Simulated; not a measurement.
# Zn2O2, PBE: a self-consistent calculation at fixed positions

Program: an electronic-structure code (development build), plane waves with its own PAW datasets. The cell matches entry 1011259 of the Crystallography Open Database, at 1.002 times its volume per atom.

## Input

Lengths are in Å, energies in eV and positions fractional. Keys for the starting density, mixing and convergence are left out.

```yaml
crystal:
  lattice:
    - [1.676559, 2.903885, 0.0]
    - [-1.676559, 2.903885, 0.0]
    - [0.0, 0.0, 5.229304]
  atoms:
    - { symbol: Zn, position: [0.3333, 0.3334, 0.0] }
    - { symbol: Zn, position: [0.6666, 0.6667, 0.5] }
    - { symbol: O, position: [0.3333, 0.3334, 0.375] }
    - { symbol: O, position: [0.6666, 0.6667, 0.875] }
kpoints:
  mp_grid: { grid: [6, 6, 4], shift: [0.0, 0.0, 0.0] }
magnetization:
  spin_polarized: false
scf:
  occupations: { method: fermi_dirac }
  lower_state_search: "off"
hamiltonian:
  pseudopotentials: { kind: paw }
  xc: pbe
basis:
  ecutwfc: 420
```

## Result

- Free energy: -7773.6354 eV per cell, -1943.4088 eV per atom (its zero depends on the PAW datasets)
- Energy extrapolated to zero smearing: -7773.6349 eV per cell
- Valence electrons: 36
- k-points at the start of the run: 39
- Spin: not polarised

Electrons near each atom are the smooth valence density's integral over a sphere (radii in Å: Zn 1.40, O 0.95). The spheres may overlap, only waves up to 11 Å⁻¹ are summed, and the values aren't ionic charges.

| Atom | Electrons |
|---|---|
| Zn 1 | 11.53 |
| Zn 2 | 11.53 |
| O 3 | 5.68 |
| O 4 | 5.68 |

Long-wave Fourier components of the smooth valence density, as its integral over the cell times exp(-iG·r), in electrons:

| h k l | d, Å | Re | Im |
|---|---|---|---|
| 0 1 0 | 2.904 | -12.7 | 0.00 |
| 1 0 0 | 2.904 | -12.7 | 0.00 |
| 1 1 0 | 2.904 | -12.7 | 0.00 |
| 0 0 2 | 2.615 | 15.6 | 8.14 |
| 1 0 1 | 2.539 | -4.85 | -8.40 |
| 1 0 -1 | 2.539 | 4.85 | -8.40 |
| 0 1 1 | 2.539 | -4.85 | -8.40 |
| 0 1 -1 | 2.539 | 4.85 | -8.40 |
| 1 1 1 | 2.539 | 4.85 | 8.40 |
| 1 1 -1 | 2.539 | -4.85 | 8.40 |
| 0 1 2 | 1.943 | -6.34 | -2.84 |
| 0 1 -2 | 1.943 | -6.33 | 2.85 |
| 1 0 2 | 1.943 | -6.33 | -2.85 |
| 1 0 -2 | 1.943 | -6.34 | 2.84 |

This state isn't known to be the ground state.
